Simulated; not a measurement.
# Sr2H2I2, r2SCAN: a self-consistent calculation at fixed positions

Program: an electronic-structure code (development build), plane waves with its own PAW datasets. The cell is disordered. It was generated, and needn't be a real material.

## Input

Lengths are in Å, energies in eV and positions fractional. Keys for the starting density, mixing and convergence are left out.

```yaml
crystal:
  lattice:
    - [5.267603, -0.295691, 0.840207]
    - [-0.083764, 5.400141, -1.00976]
    - [-0.672946, 0.897447, 6.169618]
  atoms:
    - { symbol: Sr, position: [0.82912, 0.251716, 0.052838] }
    - { symbol: Sr, position: [0.768494, 0.655013, 0.566961] }
    - { symbol: H, position: [0.724341, 0.759904, 0.140697] }
    - { symbol: H, position: [0.266035, 0.571893, 0.385394] }
    - { symbol: I, position: [0.293188, 0.87253, 0.894581] }
    - { symbol: I, position: [0.295339, 0.030411, 0.38113] }
kpoints:
  mp_grid: { grid: [4, 4, 3], shift: [0.5, 0.0, 0.5] }
magnetization:
  spin_polarized: false
scf:
  occupations: { method: gaussian, width: 0.2927 }
  lower_state_search: "off"
hamiltonian:
  pseudopotentials: { kind: paw }
  xc: r2scan
basis:
  ecutwfc: 500
```

## Result

- Free energy: -22199.9818 eV per cell, -3699.9970 eV per atom (its zero depends on the PAW datasets)
- Energy extrapolated to zero smearing: -22199.9236 eV per cell
- Valence electrons: 56
- k-points at the start of the run: 24
- Spin: not polarised

Electrons near each atom are the smooth valence density's integral over a sphere (radii in Å: Sr 1.40, H 0.66, I 1.40). The spheres may overlap, only waves up to 11 Å⁻¹ are summed, and the values aren't ionic charges.

| Atom | Electrons |
|---|---|
| Sr 1 | 7.91 |
| Sr 2 | 7.92 |
| H 3 | 0.59 |
| H 4 | 0.55 |
| I 5 | 15.16 |
| I 6 | 15.11 |

Long-wave Fourier components of the smooth valence density, as its integral over the cell times exp(-iG·r), in electrons:

| h k l | d, Å | Re | Im |
|---|---|---|---|
| 0 0 1 | 6.262 | 0.92 | -1.86 |
| 0 1 0 | 5.465 | 19.0 | 7.85 |
| 1 0 0 | 5.313 | -3.78 | -13.9 |
| 0 1 -1 | 4.190 | 12.1 | 2.70 |
| 1 0 1 | 4.128 | 0.78 | -0.01 |
| 0 1 1 | 4.048 | -8.60 | -4.85 |
| 1 -1 0 | 4.008 | -12.2 | -18.4 |
| 1 0 -1 | 3.978 | 3.19 | 0.38 |
| 1 1 0 | 3.637 | -0.09 | -25.1 |
| 1 -1 1 | 3.461 | -15.9 | 6.22 |
| 1 -1 -1 | 3.296 | -12.5 | 11.4 |
| 1 1 1 | 3.148 | 14.7 | 2.78 |
| 1 1 -1 | 3.142 | 15.1 | -4.90 |
| 0 0 2 | 3.131 | 10.3 | 13.9 |

This state isn't known to be the ground state.
